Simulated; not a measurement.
# Mg2Fe4O8, PBE: a self-consistent calculation at fixed positions

Program: an electronic-structure code (development build), plane waves with its own PAW datasets. The cell is strained, with displaced atoms. It was generated, and needn't be a real material.

## Input

Lengths are in Å, energies in eV and positions fractional. Keys for the starting density, mixing and convergence are left out.

```yaml
crystal:
  lattice:
    - [-0.012028, 4.133544, 4.134793]
    - [4.154538, -0.000644, 4.12341]
    - [4.161931, 4.129554, -0.008037]
  atoms:
    - { symbol: Mg, position: [0.002477, 0.984926, 0.003732] }
    - { symbol: Mg, position: [0.239385, 0.246015, 0.255589] }
    - { symbol: Fe, position: [0.631762, 0.617755, 0.620255] }
    - { symbol: Fe, position: [0.130967, 0.626725, 0.616972] }
    - { symbol: Fe, position: [0.627437, 0.627078, 0.122265] }
    - { symbol: Fe, position: [0.624677, 0.129431, 0.626051] }
    - { symbol: O, position: [0.379282, 0.376547, 0.378168] }
    - { symbol: O, position: [0.37151, 0.883343, 0.874096] }
    - { symbol: O, position: [0.373902, 0.377092, 0.879652] }
    - { symbol: O, position: [0.868379, 0.382829, 0.870824] }
    - { symbol: O, position: [0.878824, 0.374977, 0.374406] }
    - { symbol: O, position: [0.873403, 0.872289, 0.873971] }
    - { symbol: O, position: [0.379889, 0.872745, 0.37646] }
    - { symbol: O, position: [0.873779, 0.872657, 0.374474] }
kpoints:
  mp_grid: { grid: [4, 4, 4], shift: [0.5, 0.5, 0.5] }
magnetization:
  spin_polarized: false
scf:
  occupations: { method: fermi_dirac }
  lower_state_search: "off"
hamiltonian:
  pseudopotentials: { kind: paw }
  xc: pbe
basis:
  ecutwfc: 420
```

## Result

- Free energy: -26307.1823 eV per cell, -1879.0845 eV per atom (its zero depends on the PAW datasets)
- Energy extrapolated to zero smearing: -26306.8376 eV per cell
- Valence electrons: 132
- k-points at the start of the run: 32
- Spin: not polarised

Electrons near each atom are the smooth valence density's integral over a sphere (radii in Å: Mg 1.40, Fe 1.40, O 0.95). The spheres may overlap, only waves up to 11 Å⁻¹ are summed, and the values aren't ionic charges.

| Atom | Electrons |
|---|---|
| Mg 1 | 11.12 |
| Mg 2 | 11.19 |
| Fe 3 | 15.91 |
| Fe 4 | 15.85 |
| Fe 5 | 15.87 |
| Fe 6 | 15.85 |
| O 7 | 5.66 |
| O 8 | 5.66 |
| O 9 | 5.66 |
| O 10 | 5.64 |
| O 11 | 5.70 |
| O 12 | 5.69 |
| O 13 | 5.68 |
| O 14 | 5.67 |

Long-wave Fourier components of the smooth valence density, as its integral over the cell times exp(-iG·r), in electrons:

| h k l | d, Å | Re | Im |
|---|---|---|---|
| 1 0 0 | 4.794 | -10.4 | 11.2 |
| 0 0 1 | 4.788 | -11.8 | 10.3 |
| 0 1 0 | 4.777 | -11.4 | 11.5 |
| 1 1 1 | 4.776 | -12.1 | -9.69 |
| 0 1 1 | 4.164 | 1.92 | 0.69 |
| 1 1 0 | 4.133 | 0.20 | -0.12 |
| 1 0 1 | 4.132 | -0.43 | -0.59 |
| 1 0 -1 | 2.940 | 14.1 | 1.24 |
| 1 -1 0 | 2.935 | 14.0 | -2.02 |
| 1 1 2 | 2.931 | 14.1 | -0.03 |
| 1 2 1 | 2.927 | 14.1 | 0.86 |
| 2 1 1 | 2.923 | 14.0 | 1.44 |
| 0 1 -1 | 2.921 | 14.0 | 1.25 |
| 1 -1 -1 | 2.512 | 19.6 | 20.3 |

This state isn't known to be the ground state.
